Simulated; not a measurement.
# CoN2Cr2, a composed functional +U: a self-consistent calculation at fixed positions

Program: an electronic-structure code (development build), plane waves with its own PAW datasets. The cell is a known structure type with other elements put in, at an estimated volume. It was generated, and needn't be a real material.

## Input

Lengths are in Å, energies in eV and positions fractional. Keys for the starting density, mixing and convergence are left out.

```yaml
crystal:
  lattice:
    - [1.49662473, 2.59222466, 0.0]
    - [-1.49662473, 2.59222466, 0.0]
    - [0.0, 0.0, 5.1533347]
  atoms:
    - { symbol: Co, position: [0.0, 0.0, 0.0] }
    - { symbol: "N", position: [0.33333, 0.33334, 0.2759] }
    - { symbol: "N", position: [0.66667, 0.66666, 0.7241] }
    - { symbol: Cr, position: [0.33333, 0.33334, 0.622] }
    - { symbol: Cr, position: [0.66667, 0.66666, 0.378] }
kpoints:
  mp_grid: { grid: [7, 7, 4], shift: [0.0, 0.0, 0.5] }
magnetization:
  spin_polarized: false
scf:
  occupations: { method: fermi_dirac, width: 0.0513 }
  lower_state_search: "off"
hamiltonian:
  pseudopotentials: { kind: paw }
  xc:
    exchange: { pbe: { weight: 1.0, kappa: 0.74, mu: 0.1723 } }
    correlation: lyp
  hubbard:
    projectors: atomic
    sites: [{ species: Co, l: d, u: 3.62, j: 0.63 }]
basis:
  ecutwfc: 420
```

## Result

- Free energy: -12589.2418 eV per cell, -2517.8484 eV per atom (its zero depends on the PAW datasets)
- Energy extrapolated to zero smearing: -12589.2204 eV per cell
- Valence electrons: 55
- k-points at the start of the run: 24
- Spin: not polarised

Electrons near each atom are the smooth valence density's integral over a sphere (radii in Å: Co 1.39, N 1.02, Cr 1.40). The spheres may overlap, only waves up to 11 Å⁻¹ are summed, and the values aren't ionic charges.

| Atom | Electrons |
|---|---|
| Co 1 | 16.95 |
| N 2 | 5.44 |
| N 3 | 5.44 |
| Cr 4 | 16.41 |
| Cr 5 | 16.41 |

Eigenvalues of the Hubbard occupation matrices (for one spin):

- Co 1 3d: 0.72 0.72 0.90 0.90 0.94

Long-wave Fourier components of the smooth valence density, as its integral over the cell times exp(-iG·r), in electrons:

| h k l | d, Å | Re | Im |
|---|---|---|---|
| 0 0 1 | 5.153 | -3.53 | 0.00 |
| 1 1 0 | 2.592 | 0.11 | 0.00 |
| 0 1 0 | 2.592 | 0.11 | 0.00 |
| 1 0 0 | 2.592 | 0.11 | 0.00 |
| 0 0 2 | 2.577 | 6.85 | 0.00 |
| 1 1 1 | 2.316 | 12.1 | 0.00 |
| 1 1 -1 | 2.316 | 21.7 | 0.00 |
| 0 1 1 | 2.316 | 21.7 | 0.00 |
| 0 1 -1 | 2.316 | 12.1 | 0.00 |
| 1 0 1 | 2.316 | 21.7 | 0.00 |
| 1 0 -1 | 2.316 | 12.1 | 0.00 |
| 0 1 2 | 1.827 | 1.06 | 0.00 |
| 0 1 -2 | 1.827 | 19.6 | 0.00 |
| 1 0 2 | 1.827 | 1.06 | 0.00 |

This state isn't known to be the ground state.
